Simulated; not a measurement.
# TlC, PBE: a self-consistent calculation at fixed positions

Program: an electronic-structure code (development build), plane waves with its own PAW datasets. The cell is a known structure type with other elements put in, then strained and with its atoms displaced. It was generated, and needn't be a real material.

## Input

Lengths are in Å, energies in eV and positions fractional. Keys for the starting density, mixing and convergence are left out.

```yaml
crystal:
  lattice:
    - [0.007621, 2.451307, 2.468207]
    - [2.447069, 0.01442, 2.461408]
    - [2.459328, 2.456766, 0.002162]
  atoms:
    - { symbol: Tl, position: [0.94162, 0.004264, 0.019111] }
    - { symbol: C, position: [0.534744, 0.502086, 0.512743] }
kpoints:
  mp_grid: { grid: [6, 6, 6], shift: [0.5, 0.0, 0.5] }
magnetization:
  spin_polarized: false
scf:
  occupations: { method: fermi_dirac }
  lower_state_search: "off"
hamiltonian:
  pseudopotentials: { kind: paw }
  xc: pbe
basis:
  ecutwfc: 420
```

## Result

- Free energy: -11690.5950 eV per cell, -5845.2975 eV per atom (its zero depends on the PAW datasets)
- Energy extrapolated to zero smearing: -11690.5744 eV per cell
- Valence electrons: 17
- k-points at the start of the run: 108
- Spin: not polarised

Electrons near each atom are the smooth valence density's integral over a sphere (radii in Å: Tl 1.40, C 1.06). The spheres may overlap, only waves up to 11 Å⁻¹ are summed, and the values aren't ionic charges.

| Atom | Electrons |
|---|---|
| Tl 1 | 11.46 |
| C 2 | 3.52 |

Long-wave Fourier components of the smooth valence density, as its integral over the cell times exp(-iG·r), in electrons:

| h k l | d, Å | Re | Im |
|---|---|---|---|
| 1 1 1 | 2.842 | 4.25 | 2.07 |
| 0 0 1 | 2.839 | 4.25 | -0.60 |
| 1 0 0 | 2.830 | 3.91 | 2.78 |
| 0 1 0 | 2.820 | 4.26 | -0.14 |
| 1 1 0 | 2.464 | 6.82 | 1.41 |
| 0 1 1 | 2.449 | 7.04 | -0.95 |
| 1 0 1 | 2.447 | 6.88 | 0.80 |
| 2 1 1 | 1.739 | 3.00 | 1.21 |
| 1 0 -1 | 1.739 | 3.23 | 1.23 |
| 1 1 2 | 1.738 | 3.50 | 0.00 |
| 1 2 1 | 1.735 | 3.46 | 0.31 |
| 0 1 -1 | 1.733 | 3.53 | 0.31 |
| 1 -1 0 | 1.724 | 3.27 | 0.92 |
| 2 2 1 | 1.486 | 1.28 | 1.22 |

This state isn't known to be the ground state.
